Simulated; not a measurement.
# IrAg2, r2SCAN: a self-consistent calculation at fixed positions

Program: an electronic-structure code (development build), plane waves with its own PAW datasets. The cell is a known structure type with other elements put in, at an estimated volume. It was generated, and needn't be a real material.

## Input

Lengths are in Å, energies in eV and positions fractional. Keys for the starting density, mixing and convergence are left out.

```yaml
crystal:
  lattice:
    - [3.43707115, 0.0, 0.0]
    - [-1.71853558, 2.97659347, 0.0]
    - [0.0, 0.0, 4.70972888]
  atoms:
    - { symbol: Ir, position: [0.0, 0.0, 0.0] }
    - { symbol: Ag, position: [0.33333, 0.66667, 0.25] }
    - { symbol: Ag, position: [0.66667, 0.33333, 0.75] }
kpoints:
  mp_grid: { grid: [6, 6, 4], shift: [0.0, 0.0, 0.5] }
magnetization:
  spin_polarized: false
scf:
  occupations: { method: fermi_dirac, width: 0.0542 }
  lower_state_search: "off"
hamiltonian:
  pseudopotentials: { kind: paw }
  xc: r2scan
basis:
  ecutwfc: 500
```

## Result

- Free energy: -27149.5618 eV per cell, -9049.8539 eV per atom (its zero depends on the PAW datasets)
- Energy extrapolated to zero smearing: -27149.5488 eV per cell
- Valence electrons: 55
- k-points at the start of the run: 20
- Spin: not polarised

Electrons near each atom are the smooth valence density's integral over a sphere (radii in Å: Ir 1.40, Ag 1.40). The spheres may overlap, only waves up to 11 Å⁻¹ are summed, and the values aren't ionic charges.

| Atom | Electrons |
|---|---|
| Ir 1 | 16.95 |
| Ag 2 | 18.78 |
| Ag 3 | 18.78 |

Long-wave Fourier components of the smooth valence density, as its integral over the cell times exp(-iG·r), in electrons:

| h k l | d, Å | Re | Im |
|---|---|---|---|
| 0 0 1 | 4.710 | 13.6 | 0.00 |
| 0 1 0 | 2.977 | -2.55 | 0.00 |
| 1 0 0 | 2.977 | -2.55 | 0.00 |
| 1 -1 0 | 2.977 | -2.55 | 0.00 |
| 1 0 1 | 2.516 | -10.7 | 0.00 |
| 1 0 -1 | 2.516 | 27.0 | 0.00 |
| 1 -1 1 | 2.516 | 27.0 | 0.00 |
| 1 -1 -1 | 2.516 | -10.7 | 0.00 |
| 0 1 1 | 2.516 | 27.0 | 0.00 |
| 0 1 -1 | 2.516 | -10.7 | 0.00 |
| 0 0 2 | 2.355 | -12.8 | 0.00 |
| 0 1 2 | 1.847 | 12.3 | 0.00 |
| 0 1 -2 | 1.847 | 12.3 | 0.00 |
| 1 0 2 | 1.847 | 12.3 | 0.00 |

This state isn't known to be the ground state.
